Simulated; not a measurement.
# B2Ag2Pr, PBE: a self-consistent calculation at fixed positions

Program: an electronic-structure code (development build), plane waves with its own PAW datasets. The cell is a known structure type with other elements put in, then strained and with its atoms displaced. It was generated, and needn't be a real material.

## Input

Lengths are in Å, energies in eV and positions fractional. Keys for the starting density, mixing and convergence are left out.

```yaml
crystal:
  lattice:
    - [0.010556, 3.891198, 0.089539]
    - [3.872232, 0.010556, -0.039525]
    - [1.991551, 1.837253, -4.928414]
  atoms:
    - { symbol: B, position: [0.375209, 0.382704, 0.242429] }
    - { symbol: B, position: [0.596555, 0.624742, 0.747931] }
    - { symbol: Ag, position: [0.732916, 0.241138, 0.502379] }
    - { symbol: Ag, position: [0.247321, 0.723745, 0.497698] }
    - { symbol: Pr, position: [0.0139, 0.010951, 0.987335] }
kpoints:
  mp_grid: { grid: [5, 5, 4], shift: [0.0, 0.0, 0.0] }
magnetization:
  spin_polarized: false
scf:
  occupations: { method: fermi_dirac }
  lower_state_search: "off"
hamiltonian:
  pseudopotentials: { kind: paw }
  xc: pbe
basis:
  ecutwfc: 420
```

## Result

- Free energy: -22425.0173 eV per cell, -4485.0035 eV per atom (its zero depends on the PAW datasets)
- Energy extrapolated to zero smearing: -22424.8172 eV per cell
- Valence electrons: 57
- k-points at the start of the run: 51
- Spin: not polarised

Electrons near each atom are the smooth valence density's integral over a sphere (radii in Å: B 1.15, Ag 1.40, Pr 1.40). The spheres may overlap, only waves up to 11 Å⁻¹ are summed, and the values aren't ionic charges.

| Atom | Electrons |
|---|---|
| B 1 | 2.58 |
| B 2 | 2.63 |
| Ag 3 | 18.52 |
| Ag 4 | 18.53 |
| Pr 5 | 10.43 |

Long-wave Fourier components of the smooth valence density, as its integral over the cell times exp(-iG·r), in electrons:

| h k l | d, Å | Re | Im |
|---|---|---|---|
| 0 0 1 | 4.949 | -22.9 | 0.75 |
| 1 0 0 | 3.677 | 3.10 | -0.97 |
| 0 1 1 | 3.631 | 6.55 | 0.27 |
| 0 1 0 | 3.581 | 2.89 | -0.60 |
| 1 0 1 | 3.563 | 5.54 | -0.30 |
| 1 1 1 | 2.752 | -16.1 | -4.19 |
| 1 -1 0 | 2.735 | -16.3 | 1.31 |
| 1 0 -1 | 2.575 | 6.84 | -0.56 |
| 0 1 2 | 2.537 | 3.71 | 0.23 |
| 0 1 -1 | 2.486 | 6.07 | -0.57 |
| 0 0 2 | 2.474 | 23.3 | 0.51 |
| 1 0 2 | 2.460 | 4.92 | 0.46 |
| 1 -1 -1 | 2.443 | 24.9 | -1.39 |
| 1 1 0 | 2.424 | 24.6 | 3.02 |

This state isn't known to be the ground state.
